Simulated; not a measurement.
# Ni2O2, PBE: a self-consistent calculation at fixed positions

Program: an electronic-structure code (development build), plane waves with its own PAW datasets. The cell is a known structure type with other elements put in, at an estimated volume. It was generated, and needn't be a real material.

## Input

Lengths are in Å, energies in eV and positions fractional. Keys for the starting density, mixing and convergence are left out.

```yaml
crystal:
  lattice:
    - [0.0, 1.95943, 1.95943]
    - [3.91886, 0.0, 3.91886]
    - [1.95943, 1.95943, 0.0]
  atoms:
    - { symbol: Ni, position: [0.0, 0.0, 0.0], spin: 1.13, spin_axis: [0.74668, -0.28855, -0.59933] }
    - { symbol: O, position: [0.5, 0.25, 0.5] }
    - { symbol: Ni, position: [0.0, 0.5, 0.0], spin: 1.13, spin_axis: [-0.65282, -0.145, -0.74351] }
    - { symbol: O, position: [0.5, 0.75, 0.5] }
kpoints:
  mp_grid: { grid: [8, 4, 8], shift: [0.0, 0.5, 0.0] }
magnetization:
  noncollinear: true
  spin_orbit: false
scf:
  occupations: { method: cold, width: 0.0778 }
hamiltonian:
  pseudopotentials: { kind: paw }
  xc: pbe
basis:
  ecutwfc: 420
```

## Result

The moments were held by a constraint that the input above leaves out: spin_locking {"lock_directions": true}.

- Free energy: -12810.5327 eV per cell, -3202.6332 eV per atom (its zero depends on the PAW datasets)
- Energy extrapolated to zero smearing: -12810.5327 eV per cell
- Valence electrons: 48
- k-points at the start of the run: 256 (the crystal's symmetry wasn't imposed)
- Spin: spinor wavefunctions
- Total spin moment of the cell: about (0.1, -0.6, -2.0) μB

Electrons near each atom are the smooth valence density's integral over a sphere (radii in Å: Ni 1.38, O 0.95). The spheres may overlap, only waves up to 11 Å⁻¹ are summed, and the values aren't ionic charges. The spin moments are the program's own, under a smooth weight round each atom that overlaps its neighbours', so an atom can show some of a neighbour's spin and they needn't add up to the total.

| Atom | Electrons | Spin moment (x, y, z), μB |
|---|---|---|
| Ni 1 | 18.62 | 0.90, -0.36, -0.77 |
| O 2 | 5.85 | 0.02, -0.11, -0.33 |
| Ni 3 | 18.62 | -0.78, -0.19, -0.94 |
| O 4 | 5.85 | 0.02, -0.11, -0.33 |

Long-wave Fourier components of the smooth valence density, as its integral over the cell times exp(-iG·r), in electrons:

| h k l | d, Å | Re | Im |
|---|---|---|---|
| 0 2 0 | 2.263 | 16.1 | 0.00 |
| 1 0 0 | 2.263 | 16.1 | 0.00 |
| 0 0 1 | 2.263 | 16.1 | 0.00 |
| 1 2 1 | 2.263 | 16.1 | 0.00 |
| 1 2 0 | 1.959 | 26.6 | 0.00 |
| 0 2 1 | 1.959 | 26.6 | 0.00 |
| 1 0 1 | 1.959 | 26.6 | 0.00 |
| 1 -2 0 | 1.385 | 17.2 | 0.00 |
| 0 2 -1 | 1.385 | 17.2 | 0.00 |
| 1 0 -1 | 1.385 | 17.2 | 0.00 |
| 1 4 1 | 1.385 | 17.2 | 0.00 |
| 2 2 1 | 1.385 | 17.2 | 0.00 |
| 1 2 2 | 1.385 | 17.2 | 0.00 |
| 0 4 1 | 1.182 | 9.09 | 0.00 |
